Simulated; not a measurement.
# Cu2Te4Ga, PBE: a self-consistent calculation at fixed positions

Program: an electronic-structure code (development build), plane waves with its own PAW datasets. The cell is a crystal's, with a point defect. It was generated, and needn't be a real material.

## Input

Lengths are in Å, energies in eV and positions fractional. Keys for the starting density, mixing and convergence are left out.

```yaml
crystal:
  lattice:
    - [-0.044665, 6.177144, 0.026807]
    - [6.068129, -0.044665, -0.029709]
    - [3.041247, 3.039607, -5.966537]
  atoms:
    - { symbol: Cu, position: [0.988344, 0.972059, 0.019782] }
    - { symbol: Cu, position: [0.786298, 0.220251, 0.530201] }
    - { symbol: Te, position: [0.38969, 0.389402, 0.772999] }
    - { symbol: Te, position: [0.648196, 0.109827, 0.247603] }
    - { symbol: Te, position: [0.90618, 0.895098, 0.698493] }
    - { symbol: Te, position: [0.146693, 0.634536, 0.243375] }
    - { symbol: Ga, position: [0.508779, 0.5286, 0.032404] }
kpoints:
  mp_grid: { grid: [3, 4, 3], shift: [0.0, 0.0, 0.5] }
magnetization:
  spin_polarized: false
scf:
  occupations: { method: fermi_dirac }
  lower_state_search: "off"
hamiltonian:
  pseudopotentials: { kind: paw }
  xc: pbe
basis:
  ecutwfc: 420
```

## Result

- Free energy: -44952.1870 eV per cell, -6421.7410 eV per atom (its zero depends on the PAW datasets)
- Energy extrapolated to zero smearing: -44952.0877 eV per cell
- Valence electrons: 115
- k-points at the start of the run: 19
- Spin: not polarised

Electrons near each atom are the smooth valence density's integral over a sphere (radii in Å: Cu 1.40, Te 1.40, Ga 1.40). The spheres may overlap, only waves up to 11 Å⁻¹ are summed, and the values aren't ionic charges.

| Atom | Electrons |
|---|---|
| Cu 1 | 18.38 |
| Cu 2 | 18.63 |
| Te 3 | 13.97 |
| Te 4 | 14.02 |
| Te 5 | 14.21 |
| Te 6 | 14.15 |
| Ga 7 | 12.05 |

Long-wave Fourier components of the smooth valence density, as its integral over the cell times exp(-iG·r), in electrons:

| h k l | d, Å | Re | Im |
|---|---|---|---|
| 0 0 1 | 5.965 | 9.90 | -1.98 |
| 1 0 0 | 5.505 | 10.8 | 17.7 |
| 1 0 1 | 5.465 | -3.97 | -17.4 |
| 0 1 1 | 5.429 | 4.01 | 17.3 |
| 0 1 0 | 5.387 | 10.8 | -10.8 |
| 1 -1 0 | 4.360 | 12.1 | 9.28 |
| 1 1 1 | 4.297 | 10.3 | 2.90 |
| 1 -1 -1 | 3.542 | 33.4 | -41.3 |
| 1 -1 1 | 3.498 | 39.1 | 28.4 |
| 1 1 2 | 3.488 | 34.5 | -52.5 |
| 1 1 0 | 3.485 | 47.7 | 42.1 |
| 1 0 -1 | 3.357 | 0.16 | -16.7 |
| 0 1 2 | 3.341 | 10.3 | -17.4 |
| 1 0 2 | 3.330 | 20.6 | 7.92 |

This state isn't known to be the ground state.
